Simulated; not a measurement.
# FeSnRu2, a composed functional: a self-consistent calculation at fixed positions

Program: an electronic-structure code (development build), plane waves with its own PAW datasets. The cell is strained, with displaced atoms. It was generated, and needn't be a real material.

## Input

Lengths are in Å, energies in eV and positions fractional. Keys for the starting density, mixing and convergence are left out.

```yaml
crystal:
  lattice:
    - [0.003931, 3.131813, 3.019589]
    - [3.002473, -0.012384, 3.035904]
    - [3.058098, 3.203752, -0.068009]
  atoms:
    - { symbol: Fe, position: [0.976665, 0.923111, 0.043541] }
    - { symbol: Sn, position: [0.494026, 0.57785, 0.43619] }
    - { symbol: Ru, position: [0.160306, 0.244788, 0.333899] }
    - { symbol: Ru, position: [0.715736, 0.803999, 0.755757] }
kpoints:
  mp_grid: { grid: [3, 3, 3], shift: [0, 0, 0] }
magnetization:
  spin_polarized: false
scf:
  occupations: { method: fermi_dirac, width: 0.1224 }
hamiltonian:
  pseudopotentials: { kind: paw }
  xc: { exchange: pbe, correlation: pbe, exx: { coeff: 0.068 } }
basis:
  ecutwfc: 420
```

## Result

The hybrid ran on the mesh above. Its free energy and density were then corrected to a 5×5×5 mesh, by adding the change that a PBE run showed between the two meshes.

- Free energy: -22260.2514 eV per cell, -5565.0629 eV per atom (its zero depends on the PAW datasets)
- Valence electrons: 62
- k-points at the start of the run: 14
- Spin: not polarised

Electrons near each atom are the smooth valence density's integral over a sphere (radii in Å: Fe 1.40, Sn 1.40, Ru 1.40). The spheres may overlap, only waves up to 11 Å⁻¹ are summed, and the values aren't ionic charges.

| Atom | Electrons |
|---|---|
| Fe 1 | 15.98 |
| Sn 2 | 12.91 |
| Ru 3 | 15.45 |
| Ru 4 | 15.34 |

Long-wave Fourier components of the smooth valence density, as the integral over the cell of the density times exp(-iG·r), in electrons:

| h k l | d, Å | Re | Im |
|---|---|---|---|
| 0 0 1 | 3.638 | -1.81 | -5.58 |
| 0 1 0 | 3.551 | 6.91 | 9.53 |
| 1 1 1 | 3.534 | -0.13 | 4.96 |
| 1 0 0 | 3.530 | 6.64 | 2.93 |
| 1 0 1 | 3.173 | -0.69 | -0.04 |
| 1 1 0 | 3.061 | -1.09 | -1.13 |
| 0 1 1 | 3.028 | 1.82 | 9.94 |
| 0 1 -1 | 2.233 | 22.8 | 3.33 |
| 1 1 2 | 2.211 | 27.4 | -1.48 |
| 2 1 1 | 2.174 | 25.6 | 8.53 |
| 1 0 -1 | 2.171 | 23.0 | 9.06 |
| 1 -1 0 | 2.170 | 24.7 | 6.65 |
| 1 2 1 | 2.135 | 22.7 | 1.31 |
| 1 0 2 | 1.926 | 7.42 | -7.39 |

This state isn't known to be the ground state. Spin polarisation was switched off, and a magnetic state may lie much lower.
